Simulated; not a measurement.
# SeHo, HSE06: a self-consistent calculation at fixed positions

Program: an electronic-structure code (development build), plane waves with its own PAW datasets. The cell is a known structure type with other elements put in, at an estimated volume. It was generated, and needn't be a real material.

## Input

Lengths are in Å, energies in eV and positions fractional. Keys for the starting density, mixing and convergence are left out.

```yaml
crystal:
  lattice:
    - [0.0, 2.925073, 2.925073]
    - [2.925073, 0.0, 2.925073]
    - [2.925073, 2.925073, 0.0]
  atoms:
    - { symbol: Se, position: [0.5, 0.5, 0.5] }
    - { symbol: Ho, position: [0.0, 0.0, 0.0], spin: 4.0 }
kpoints:
  mp_grid: { grid: [5, 5, 5], shift: [0, 0, 0] }
magnetization:
  spin_polarized: true
scf:
  occupations: { method: methfessel_paxton, width: 0.0174 }
hamiltonian:
  pseudopotentials: { kind: paw }
  xc: hse06
basis:
  ecutwfc: 420
```

## Result

- Free energy: -16794.1270 eV per cell, -8397.0635 eV per atom (its zero depends on the PAW datasets)
- Energy extrapolated to zero smearing: -16794.1270 eV per cell
- Valence electrons: 37
- k-points at the start of the run: 10
- Spin: collinear
- Total spin moment of the cell: about 3.9 μB

Electrons near each atom are the smooth valence density's integral over a sphere (radii in Å: Se 1.40, Ho 1.40). The spheres may overlap, only waves up to 11 Å⁻¹ are summed, and the values aren't ionic charges. The spin moments are the program's own, from other spheres that don't overlap.

| Atom | Electrons | Spin moment, μB |
|---|---|---|
| Se 1 | 15.21 | -0.03 |
| Ho 2 | 18.74 | 3.96 |

Long-wave Fourier components of the smooth valence density, as its integral over the cell times exp(-iG·r), in electrons:

| h k l | d, Å | Re | Im |
|---|---|---|---|
| 0 0 1 | 3.378 | 2.68 | 0.00 |
| 0 1 0 | 3.378 | 2.69 | 0.00 |
| 1 0 0 | 3.378 | 2.68 | 0.00 |
| 1 1 1 | 3.378 | 2.68 | 0.00 |
| 0 1 1 | 2.925 | 23.8 | 0.00 |
| 1 0 1 | 2.925 | 23.8 | 0.00 |
| 1 1 0 | 2.925 | 23.8 | 0.00 |
| 0 1 -1 | 2.068 | 17.7 | 0.00 |
| 1 0 -1 | 2.068 | 17.7 | 0.00 |
| 1 1 2 | 2.068 | 17.7 | 0.00 |
| 1 2 1 | 2.068 | 17.7 | 0.00 |
| 1 -1 0 | 2.068 | 17.7 | 0.00 |
| 2 1 1 | 2.068 | 17.7 | 0.00 |
| 1 1 -1 | 1.764 | 1.11 | 0.00 |

This state isn't known to be the ground state. A hybrid can settle in a wrong state on a partly filled d or f shell, so these values are doubtful.
